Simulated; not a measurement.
# PbIO6H3, RPBE: a self-consistent calculation at fixed positions

Program: an electronic-structure code (development build), plane waves with its own PAW datasets. The cell is a known structure type with other elements put in, at an estimated volume, with no exact symmetry. It was generated, and needn't be a real material.

## Input

Lengths are in Å, energies in eV and positions fractional. Keys for the starting density, mixing and convergence are left out.

```yaml
crystal:
  lattice:
    - [4.835218, 0.0, 0.0]
    - [2.353153, 4.794694, 0.0]
    - [1.321975, 1.977105, 5.117075]
  atoms:
    - { symbol: Pb, position: [0.0, 0.0, 0.0] }
    - { symbol: I, position: [0.52212, 0.52248, 0.48254] }
    - { symbol: O, position: [0.7799, 0.4264, 0.7348] }
    - { symbol: O, position: [0.5422, 0.89, 0.3179] }
    - { symbol: O, position: [0.5049, 0.1288, 0.6672] }
    - { symbol: H, position: [0.692883, 0.131804, 0.69924] }
    - { symbol: O, position: [0.271, 0.5785, 0.2407] }
    - { symbol: O, position: [0.87, 0.3415, 0.2739] }
    - { symbol: H, position: [0.938767, 0.269294, 0.44834] }
    - { symbol: O, position: [0.1726, 0.6679, 0.7013] }
    - { symbol: H, position: [0.208726, 0.547688, 0.885459] }
kpoints:
  mp_grid: { grid: [4, 4, 4], shift: [0.0, 0.0, 0.0] }
magnetization:
  spin_polarized: false
scf:
  occupations: { method: fermi_dirac, width: 0.0138 }
  lower_state_search: "off"
hamiltonian:
  pseudopotentials: { kind: paw }
  xc: rpbe
basis:
  ecutwfc: 420
```

## Result

- Free energy: -22893.5980 eV per cell, -2081.2362 eV per atom (its zero depends on the PAW datasets)
- Energy extrapolated to zero smearing: -22893.5980 eV per cell
- Valence electrons: 70
- k-points at the start of the run: 36
- Spin: not polarised

Electrons near each atom are the smooth valence density's integral over a sphere (radii in Å: Pb 1.40, I 1.40, O 0.95, H 0.66). The spheres may overlap, only waves up to 11 Å⁻¹ are summed, and the values aren't ionic charges.

| Atom | Electrons |
|---|---|
| Pb 1 | 12.11 |
| I 2 | 16.73 |
| O 3 | 5.80 |
| O 4 | 5.72 |
| O 5 | 5.87 |
| H 6 | 1.14 |
| O 7 | 5.79 |
| O 8 | 5.89 |
| H 9 | 1.10 |
| O 10 | 5.92 |
| H 11 | 1.03 |

Long-wave Fourier components of the smooth valence density, as its integral over the cell times exp(-iG·r), in electrons:

| h k l | d, Å | Re | Im |
|---|---|---|---|
| 0 0 1 | 5.117 | -10.7 | -1.04 |
| 0 1 0 | 4.473 | -9.89 | 0.73 |
| 1 0 0 | 4.332 | -5.97 | 2.72 |
| 0 1 1 | 4.200 | 21.9 | 0.47 |
| 1 1 0 | 3.977 | 21.5 | -2.41 |
| 1 1 1 | 3.942 | -6.09 | 3.41 |
| 1 0 1 | 3.412 | 20.6 | -1.46 |
| 1 0 -1 | 3.210 | 21.6 | -4.19 |
| 0 1 -1 | 2.891 | 12.1 | -1.31 |
| 1 1 -1 | 2.687 | 5.60 | 2.11 |
| 0 1 2 | 2.675 | 3.51 | 0.22 |
| 1 1 2 | 2.655 | 19.6 | -2.02 |
| 1 2 1 | 2.646 | 7.07 | -0.78 |
| 1 -1 0 | 2.642 | -3.00 | 2.83 |

This state isn't known to be the ground state.
